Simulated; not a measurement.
# Ho2O2Cl2, PBE: a self-consistent calculation at fixed positions

Program: an electronic-structure code (development build), plane waves with its own PAW datasets. The cell matches entry 9009168 of the Crystallography Open Database, at 0.993 times its volume per atom.

## Input

Lengths are in Å, energies in eV and positions fractional. Keys for the starting density, mixing and convergence are left out.

```yaml
crystal:
  lattice:
    - [3.88401827, 0.0, 0.0]
    - [0.0, 3.88401827, 0.0]
    - [0.0, 0.0, 6.58676821]
  atoms:
    - { symbol: Ho, position: [0.0, 0.5, 0.17], spin: 4.0 }
    - { symbol: Ho, position: [0.5, 0.0, 0.83], spin: 4.0 }
    - { symbol: O, position: [0.0, 0.0, 0.0], spin: 0.0 }
    - { symbol: O, position: [0.5, 0.5, 0.0], spin: 0.0 }
    - { symbol: Cl, position: [0.0, 0.5, 0.63], spin: 0.0 }
    - { symbol: Cl, position: [0.5, 0.0, 0.37], spin: 0.0 }
kpoints:
  mp_grid: { grid: [5, 5, 3], shift: [0.0, 0.0, 0.0] }
magnetization:
  spin_polarized: true
scf:
  occupations: { method: methfessel_paxton, width: 0.0388 }
hamiltonian:
  pseudopotentials: { kind: paw }
  xc: pbe
basis:
  ecutwfc: 420
```

## Result

- Free energy: -25944.7377 eV per cell, -4324.1230 eV per atom (its zero depends on the PAW datasets)
- Energy extrapolated to zero smearing: -25944.7377 eV per cell
- Valence electrons: 68
- k-points at the start of the run: 38 (the crystal's symmetry wasn't imposed)
- Spin: collinear
- Total spin moment of the cell: about 8.0 μB

Electrons near each atom are the smooth valence density's integral over a sphere (radii in Å: Ho 1.40, O 0.95, Cl 1.28). The spheres may overlap, only waves up to 11 Å⁻¹ are summed, and the values aren't ionic charges. The spin moments are the program's own, from other spheres that don't overlap.

| Atom | Electrons | Spin moment, μB |
|---|---|---|
| Ho 1 | 18.91 | 3.85 |
| Ho 2 | 18.91 | 3.85 |
| O 3 | 5.76 | 0.07 |
| O 4 | 5.76 | 0.07 |
| Cl 5 | 6.27 | 0.02 |
| Cl 6 | 6.27 | 0.02 |

Long-wave Fourier components of the smooth valence density, as its integral over the cell times exp(-iG·r), in electrons:

| h k l | d, Å | Re | Im |
|---|---|---|---|
| 0 0 1 | 6.587 | 21.1 | 0.00 |
| 0 1 1 | 3.346 | 0.00 | 19.3 |
| 0 1 -1 | 3.346 | 0.00 | -19.3 |
| 1 0 1 | 3.346 | 0.00 | -19.3 |
| 1 0 -1 | 3.346 | 0.00 | 19.3 |
| 0 0 2 | 3.293 | -6.09 | 0.00 |
| 1 1 0 | 2.746 | -22.8 | 0.00 |
| 1 -1 0 | 2.746 | -22.8 | 0.00 |
| 1 1 1 | 2.535 | 0.29 | 0.00 |
| 1 1 -1 | 2.535 | 0.29 | 0.00 |
| 1 -1 1 | 2.535 | 0.29 | 0.00 |
| 1 -1 -1 | 2.535 | 0.29 | 0.00 |
| 0 1 2 | 2.512 | 0.00 | 25.1 |
| 0 1 -2 | 2.512 | 0.00 | -25.1 |

This state isn't known to be the ground state. An open f shell has many self-consistent states, and a run often ends in a higher one.
